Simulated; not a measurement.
# C3S4, PBE: a self-consistent calculation at fixed positions

Program: an electronic-structure code (development build), plane waves with its own PAW datasets. The cell is a known structure type with other elements put in, at an estimated volume. It was generated, and needn't be a real material.

## Input

Lengths are in Å, energies in eV and positions fractional. Keys for the starting density, mixing and convergence are left out.

```yaml
crystal:
  lattice:
    - [0.0, 3.252564, 0.0]
    - [5.402595, 0.0, 0.0]
    - [-2.561318, 1.626282, -5.345732]
  atoms:
    - { symbol: C, position: [0.0, 0.0, 0.0] }
    - { symbol: C, position: [0.263, 0.725, 0.474] }
    - { symbol: C, position: [0.737, 0.275, 0.526] }
    - { symbol: S, position: [0.3635, 0.9915, 0.273] }
    - { symbol: S, position: [0.6365, 0.0085, 0.727] }
    - { symbol: S, position: [0.876, 0.444, 0.248] }
    - { symbol: S, position: [0.124, 0.556, 0.752] }
kpoints:
  mp_grid: { grid: [6, 4, 4], shift: [0.5, 0.0, 0.0] }
magnetization:
  spin_polarized: false
scf:
  occupations: { method: fermi_dirac, width: 0.0187 }
  lower_state_search: "off"
hamiltonian:
  pseudopotentials: { kind: paw }
  xc: pbe
basis:
  ecutwfc: 420
```

## Result

- Free energy: -4347.3804 eV per cell, -621.0543 eV per atom (its zero depends on the PAW datasets)
- Energy extrapolated to zero smearing: -4347.3787 eV per cell
- Valence electrons: 36
- k-points at the start of the run: 48
- Spin: not polarised

Electrons near each atom are the smooth valence density's integral over a sphere (radii in Å: C 1.06, S 1.32). The spheres may overlap, only waves up to 11 Å⁻¹ are summed, and the values aren't ionic charges.

| Atom | Electrons |
|---|---|
| C 1 | 3.30 |
| C 2 | 3.34 |
| C 3 | 3.34 |
| S 4 | 5.18 |
| S 5 | 5.18 |
| S 6 | 5.19 |
| S 7 | 5.19 |

Long-wave Fourier components of the smooth valence density, as its integral over the cell times exp(-iG·r), in electrons:

| h k l | d, Å | Re | Im |
|---|---|---|---|
| 0 0 1 | 5.346 | -4.34 | 0.00 |
| 0 1 0 | 4.872 | 2.62 | 0.00 |
| 0 1 -1 | 4.771 | 4.21 | 0.00 |
| 1 0 0 | 3.112 | 2.21 | 0.00 |
| 1 0 1 | 3.112 | 2.22 | 0.00 |
| 0 1 1 | 3.011 | 1.32 | 0.00 |
| 0 1 -2 | 2.939 | 2.77 | 0.00 |
| 1 1 0 | 2.786 | 1.43 | 0.00 |
| 1 -1 1 | 2.786 | 1.42 | 0.00 |
| 0 2 -1 | 2.700 | 2.11 | 0.00 |
| 0 0 2 | 2.673 | -2.38 | 0.00 |
| 1 1 1 | 2.485 | -7.09 | 0.00 |
| 1 -1 0 | 2.485 | -7.09 | 0.00 |
| 1 1 -1 | 2.457 | 4.20 | 0.00 |

This state isn't known to be the ground state.
